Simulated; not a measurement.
# Pd2F4Hg2Br2S2, a composed functional: a self-consistent calculation at fixed positions

Program: an electronic-structure code (development build), plane waves with its own PAW datasets. The cell is a stack of two films. It was generated, and needn't be a real material.

## Input

Lengths are in Å, energies in eV and positions fractional. Keys for the starting density, mixing and convergence are left out.

```yaml
crystal:
  lattice:
    - [4.699166, 0.005166, -0.00629]
    - [-0.00685, -6.269983, -0.022676]
    - [-0.015643, 0.042531, 11.718622]
  atoms:
    - { symbol: Pd, position: [0.420302, 0.9863, 0.12759] }
    - { symbol: Pd, position: [0.916829, 0.488798, 0.12439] }
    - { symbol: F, position: [0.722306, 0.179761, 0.214316] }
    - { symbol: F, position: [0.608146, 0.686347, 0.204164] }
    - { symbol: F, position: [0.118051, 0.780238, 0.049529] }
    - { symbol: F, position: [0.187667, 0.27157, 0.042108] }
    - { symbol: Hg, position: [0.360032, 0.782428, 0.927144] }
    - { symbol: Hg, position: [0.854836, 0.687426, 0.650325] }
    - { symbol: Br, position: [0.385577, 0.489071, 0.799142] }
    - { symbol: Br, position: [0.841612, 0.020399, 0.769803] }
    - { symbol: S, position: [0.355853, 0.099119, 0.327705] }
    - { symbol: S, position: [0.855973, 0.397256, 0.525708] }
kpoints:
  mp_grid: { grid: [4, 3, 2], shift: [0.0, 0.0, 0.0] }
magnetization:
  spin_polarized: false
scf:
  occupations: { method: fermi_dirac }
  lower_state_search: "off"
hamiltonian:
  pseudopotentials: { kind: paw }
  xc: { exchange: b88, correlation: pbe }
basis:
  ecutwfc: 420
```

## Result

- Free energy: -52322.0584 eV per cell, -4360.1715 eV per atom (its zero depends on the PAW datasets)
- Energy extrapolated to zero smearing: -52321.8245 eV per cell
- Valence electrons: 130
- k-points at the start of the run: 14
- Spin: not polarised

Electrons near each atom are the smooth valence density's integral over a sphere (radii in Å: Pd 1.40, F 0.96, Hg 1.40, Br 1.40, S 1.32). The spheres may overlap, only waves up to 11 Å⁻¹ are summed, and the values aren't ionic charges.

| Atom | Electrons |
|---|---|
| Pd 1 | 17.06 |
| Pd 2 | 16.89 |
| F 3 | 6.57 |
| F 4 | 6.60 |
| F 5 | 6.81 |
| F 6 | 6.62 |
| Hg 7 | 18.95 |
| Hg 8 | 18.60 |
| Br 9 | 6.13 |
| Br 10 | 6.02 |
| S 11 | 4.84 |
| S 12 | 5.04 |

Long-wave Fourier components of the smooth valence density, as its integral over the cell times exp(-iG·r), in electrons:

| h k l | d, Å | Re | Im |
|---|---|---|---|
| 0 0 1 | 11.718 | 41.6 | -9.18 |
| 0 1 0 | 6.270 | -2.79 | 26.7 |
| 0 0 2 | 5.859 | -3.75 | -40.8 |
| 0 1 -1 | 5.545 | 28.4 | 18.0 |
| 0 1 1 | 5.512 | -12.5 | 1.79 |
| 1 0 0 | 4.699 | -0.53 | 1.68 |
| 1 0 -1 | 4.366 | -9.58 | -36.1 |
| 1 0 1 | 4.357 | -13.4 | -17.9 |
| 0 1 -2 | 4.296 | -6.68 | -6.01 |
| 0 1 2 | 4.266 | 1.82 | 14.3 |
| 0 0 3 | 3.906 | -7.50 | -4.55 |
| 1 -1 0 | 3.764 | -26.7 | -12.8 |
| 1 1 0 | 3.756 | -23.0 | -21.3 |
| 1 0 -2 | 3.671 | -17.1 | -3.51 |

This state isn't known to be the ground state.
